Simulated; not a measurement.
# Se16Hg4In8, r2SCAN: a self-consistent calculation at fixed positions

Program: an electronic-structure code (development build), plane waves with its own PAW datasets. The cell is a crystal's, with a point defect. It was generated, and needn't be a real material. It carries a charge of -1 e.

## Input

Lengths are in Å, energies in eV and positions fractional. Keys for the starting density, mixing and convergence are left out.

```yaml
crystal:
  lattice:
    - [-2.719985, 8.174636, 5.717465]
    - [8.327725, -2.661252, 5.706177]
    - [2.874183, 2.81545, -5.774869]
  atoms:
    - { symbol: Se, position: [0.181537, 0.203807, 0.107171] }
    - { symbol: Se, position: [0.175569, 0.700381, 0.608105] }
    - { symbol: Se, position: [0.686189, 0.204631, 0.616076] }
    - { symbol: Se, position: [0.683016, 0.701087, 0.127167] }
    - { symbol: Se, position: [0.289045, 0.049134, 0.633738] }
    - { symbol: Se, position: [0.304062, 0.546194, 0.113627] }
    - { symbol: Se, position: [0.800881, 0.048333, 0.119588] }
    - { symbol: Se, position: [0.798497, 0.533301, 0.609685] }
    - { symbol: Se, position: [0.454944, 0.427127, 0.610605] }
    - { symbol: Se, position: [0.458067, 0.930131, 0.125821] }
    - { symbol: Se, position: [0.955098, 0.427095, 0.09464] }
    - { symbol: Se, position: [0.961293, 0.937574, 0.604082] }
    - { symbol: Se, position: [0.061855, 0.318535, 0.652449] }
    - { symbol: Se, position: [0.066998, 0.808844, 0.158377] }
    - { symbol: Se, position: [0.569521, 0.30931, 0.160897] }
    - { symbol: Se, position: [0.559699, 0.827998, 0.653005] }
    - { symbol: Hg, position: [0.000142, 0.987022, 0.998268] }
    - { symbol: Hg, position: [0.999797, 0.506629, 0.488207] }
    - { symbol: Hg, position: [0.508593, 0.007289, 0.520382] }
    - { symbol: In, position: [0.498765, 0.497728, 0.994808] }
    - { symbol: In, position: [0.38027, 0.120208, 0.008456] }
    - { symbol: In, position: [0.373059, 0.634735, 0.494931] }
    - { symbol: In, position: [0.875343, 0.129337, 0.501124] }
    - { symbol: In, position: [0.869967, 0.620711, 0.993197] }
    - { symbol: In, position: [0.262297, 0.258824, 0.509834] }
    - { symbol: In, position: [0.251231, 0.751354, 0.006847] }
    - { symbol: In, position: [0.747781, 0.247944, 0.992563] }
    - { symbol: Hg, position: [0.74767, 0.762897, 0.498838] }
kpoints:
  mp_grid: { grid: [2, 2, 3], shift: [0.0, 0.5, 0.5] }
magnetization:
  spin_polarized: false
scf:
  occupations: { method: fermi_dirac }
  lower_state_search: "off"
hamiltonian:
  pseudopotentials: { kind: paw }
  xc: r2scan
total_charge: -1
basis:
  ecutwfc: 500
```

## Result

- Free energy: -187856.5569 eV per cell, -6709.1627 eV per atom (its zero depends on the PAW datasets)
- Energy extrapolated to zero smearing: -187856.4983 eV per cell
- Valence electrons: 441
- k-points at the start of the run: 6
- Spin: not polarised

Electrons near each atom are the smooth valence density's integral over a sphere (radii in Å: Se 1.40, Hg 1.40, In 1.40). The spheres may overlap, only waves up to 11 Å⁻¹ are summed, and the values aren't ionic charges.

| Atom | Electrons |
|---|---|
| Se 1 | 15.14 |
| Se 2 | 15.25 |
| Se 3 | 15.30 |
| Se 4 | 15.26 |
| Se 5 | 15.19 |
| Se 6 | 15.28 |
| Se 7 | 15.24 |
| Se 8 | 15.18 |
| Se 9 | 15.26 |
| Se 10 | 15.21 |
| Se 11 | 15.20 |
| Se 12 | 15.18 |
| Se 13 | 15.23 |
| Se 14 | 15.26 |
| Se 15 | 15.24 |
| Se 16 | 15.35 |
| Hg 17 | 18.79 |
| Hg 18 | 18.87 |
| Hg 19 | 18.90 |
| In 20 | 11.67 |
| In 21 | 11.73 |
| In 22 | 11.63 |
| In 23 | 11.74 |
| In 24 | 11.67 |
| In 25 | 11.64 |
| In 26 | 11.65 |
| In 27 | 11.68 |
| Hg 28 | 18.78 |

Long-wave Fourier components of the smooth valence density, as the integral over the cell of the density times exp(-iG·r), in electrons:

| h k l | d, Å | Re | Im |
|---|---|---|---|
| 0 1 0 | 10.018 | 8.53 | 4.99 |
| 1 0 0 | 9.873 | 6.84 | 8.37 |
| 1 -1 0 | 7.736 | -5.41 | -0.60 |
| 0 0 1 | 6.588 | -14.6 | 0.77 |
| 1 1 0 | 6.491 | -11.4 | 4.11 |
| 1 0 -1 | 6.356 | 4.87 | -8.52 |
| 0 1 -1 | 6.312 | -0.98 | -9.24 |
| 1 1 -1 | 5.743 | 33.1 | -2.06 |
| 1 -1 -1 | 5.057 | 11.0 | -18.2 |
| 0 2 0 | 5.009 | 11.4 | -14.4 |
| 1 -1 1 | 4.975 | 15.7 | -23.6 |
| 0 1 1 | 4.944 | 10.8 | -3.61 |
| 2 0 0 | 4.936 | 16.5 | 18.0 |
| 1 0 1 | 4.888 | 7.79 | -7.97 |

This state isn't known to be the ground state.
